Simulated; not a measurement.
# Tm2Cl4, r2SCAN +U: a self-consistent calculation at fixed positions

Program: an electronic-structure code (development build), plane waves with its own PAW datasets. The cell is a known structure type with other elements put in, at an estimated volume. It was generated, and needn't be a real material.

## Input

Lengths are in Å, energies in eV and positions fractional. Keys for the starting density, mixing and convergence are left out.

```yaml
crystal:
  lattice:
    - [3.34075752, 3.34075752, 0.0]
    - [-3.34075752, 3.34075752, 0.0]
    - [0.0, 0.0, 6.68151504]
  atoms:
    - { symbol: Tm, position: [0.0, 0.0, 0.0], spin: 1.0 }
    - { symbol: Tm, position: [0.5, 0.5, 0.5], spin: 1.0 }
    - { symbol: Cl, position: [0.5, 0.0, 0.25] }
    - { symbol: Cl, position: [0.0, 0.5, 0.75] }
    - { symbol: Cl, position: [0.5, 0.0, 0.75] }
    - { symbol: Cl, position: [0.0, 0.5, 0.25] }
kpoints:
  mp_grid: { grid: [4, 4, 3], shift: [0.0, 0.0, 0.5] }
magnetization:
  spin_polarized: true
scf:
  occupations: { method: fermi_dirac }
hamiltonian:
  pseudopotentials: { kind: paw }
  xc: r2scan
  hubbard:
    projectors: all-electron-ortho-atomic
    sites: [{ species: Tm, l: f, u_eff: 3.62 }]
basis:
  ecutwfc: 500
```

## Result

- Free energy: -30194.6846 eV per cell, -5032.4474 eV per atom (its zero depends on the PAW datasets)
- Energy extrapolated to zero smearing: -30194.6845 eV per cell
- Valence electrons: 74
- k-points at the start of the run: 12
- Spin: collinear
- Total spin moment of the cell: about 2.0 μB

Electrons near each atom are the smooth valence density's integral over a sphere (radii in Å: Tm 1.40, Cl 1.28). The spheres may overlap, only waves up to 11 Å⁻¹ are summed, and the values aren't ionic charges. The spin moments are the program's own, from other spheres that don't overlap.

| Atom | Electrons | Spin moment, μB |
|---|---|---|
| Tm 1 | 20.86 | 1.01 |
| Tm 2 | 20.86 | 1.01 |
| Cl 3 | 6.30 | 0.00 |
| Cl 4 | 6.30 | 0.00 |
| Cl 5 | 6.30 | 0.00 |
| Cl 6 | 6.30 | 0.00 |

Long-wave Fourier components of the smooth valence density, as the integral over the cell of the density times exp(-iG·r), in electrons:

| h k l | d, Å | Re | Im |
|---|---|---|---|
| 0 1 1 | 3.858 | 35.8 | 0.00 |
| 0 1 -1 | 3.858 | 35.8 | 0.00 |
| 1 0 1 | 3.858 | 35.8 | 0.00 |
| 1 0 -1 | 3.858 | 35.8 | 0.00 |
| 0 0 2 | 3.341 | 17.3 | 0.00 |
| 1 1 0 | 3.341 | 17.3 | 0.00 |
| 1 -1 0 | 3.341 | 17.3 | 0.00 |
| 0 2 0 | 2.362 | 36.4 | 0.00 |
| 1 1 2 | 2.362 | 36.4 | 0.00 |
| 1 1 -2 | 2.362 | 36.4 | 0.00 |
| 1 -1 2 | 2.362 | 36.4 | 0.00 |
| 1 -1 -2 | 2.362 | 36.4 | 0.00 |
| 2 0 0 | 2.362 | 36.4 | 0.00 |
| 0 1 3 | 2.015 | 23.8 | 0.00 |

This state isn't known to be the ground state. An open f shell has many self-consistent states, and a run often ends in a higher one.
